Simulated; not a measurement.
# O6IrMoSr2, a composed functional: a self-consistent calculation at fixed positions

Program: an electronic-structure code (development build), plane waves with its own PAW datasets. The cell is a known structure type with other elements put in, at an estimated volume. It was generated, and needn't be a real material.

## Input

Lengths are in Å, energies in eV and positions fractional. Keys for the starting density, mixing and convergence are left out.

```yaml
crystal:
  lattice:
    - [0.0, 5.583979, 0.0]
    - [5.583979, 0.0, 0.0]
    - [2.791989, 2.791989, -3.972369]
  atoms:
    - { symbol: O, position: [0.2426, 0.2426, 0.5148] }
    - { symbol: O, position: [0.7574, 0.7574, 0.4852] }
    - { symbol: Ir, position: [0.5, 0.5, 0.0] }
    - { symbol: Mo, position: [0.0, 0.0, 0.0] }
    - { symbol: Sr, position: [0.75, 0.25, 0.5] }
    - { symbol: Sr, position: [0.25, 0.75, 0.5] }
    - { symbol: O, position: [0.2187, 0.2689, 0.0] }
    - { symbol: O, position: [0.2689, 0.7813, 0.0] }
    - { symbol: O, position: [0.7813, 0.7311, 0.0] }
    - { symbol: O, position: [0.7311, 0.2187, 0.0] }
kpoints:
  mp_grid: { grid: [4, 4, 5], shift: [0.0, 0.0, 0.5] }
magnetization:
  spin_polarized: false
scf:
  occupations: { method: fermi_dirac }
  lower_state_search: "off"
hamiltonian:
  pseudopotentials: { kind: paw }
  xc: { exchange: pbe, correlation: pbe }
basis:
  ecutwfc: 420
```

## Result

- Free energy: -27389.6540 eV per cell, -2738.9654 eV per atom (its zero depends on the PAW datasets)
- Energy extrapolated to zero smearing: -27389.5602 eV per cell
- Valence electrons: 87
- k-points at the start of the run: 42
- Spin: not polarised

Electrons near each atom are the smooth valence density's integral over a sphere (radii in Å: O 0.95, Ir 1.40, Mo 1.40, Sr 1.40). The spheres may overlap, only waves up to 11 Å⁻¹ are summed, and the values aren't ionic charges.

| Atom | Electrons |
|---|---|
| O 1 | 5.76 |
| O 2 | 5.76 |
| Ir 3 | 16.38 |
| Mo 4 | 13.76 |
| Sr 5 | 8.05 |
| Sr 6 | 8.05 |
| O 7 | 5.76 |
| O 8 | 5.76 |
| O 9 | 5.76 |
| O 10 | 5.76 |

Long-wave Fourier components of the smooth valence density, as its integral over the cell times exp(-iG·r), in electrons:

| h k l | d, Å | Re | Im |
|---|---|---|---|
| 0 1 0 | 4.568 | -1.44 | 0.00 |
| 0 1 1 | 4.568 | -1.43 | 0.00 |
| 1 0 0 | 4.568 | -1.43 | 0.00 |
| 1 0 1 | 4.568 | -1.43 | 0.00 |
| 0 0 1 | 3.972 | 19.8 | 0.00 |
| 1 1 1 | 3.949 | 19.2 | 0.00 |
| 1 -1 0 | 3.949 | 19.2 | 0.00 |
| 1 1 0 | 2.800 | 15.7 | 0.00 |
| 1 1 2 | 2.800 | 15.7 | 0.00 |
| 1 -1 1 | 2.800 | 15.7 | 0.00 |
| 1 -1 -1 | 2.800 | 15.7 | 0.00 |
| 0 2 1 | 2.792 | 17.0 | 0.00 |
| 2 0 1 | 2.792 | 17.0 | 0.00 |
| 0 1 2 | 2.393 | -2.32 | 0.00 |

This state isn't known to be the ground state.
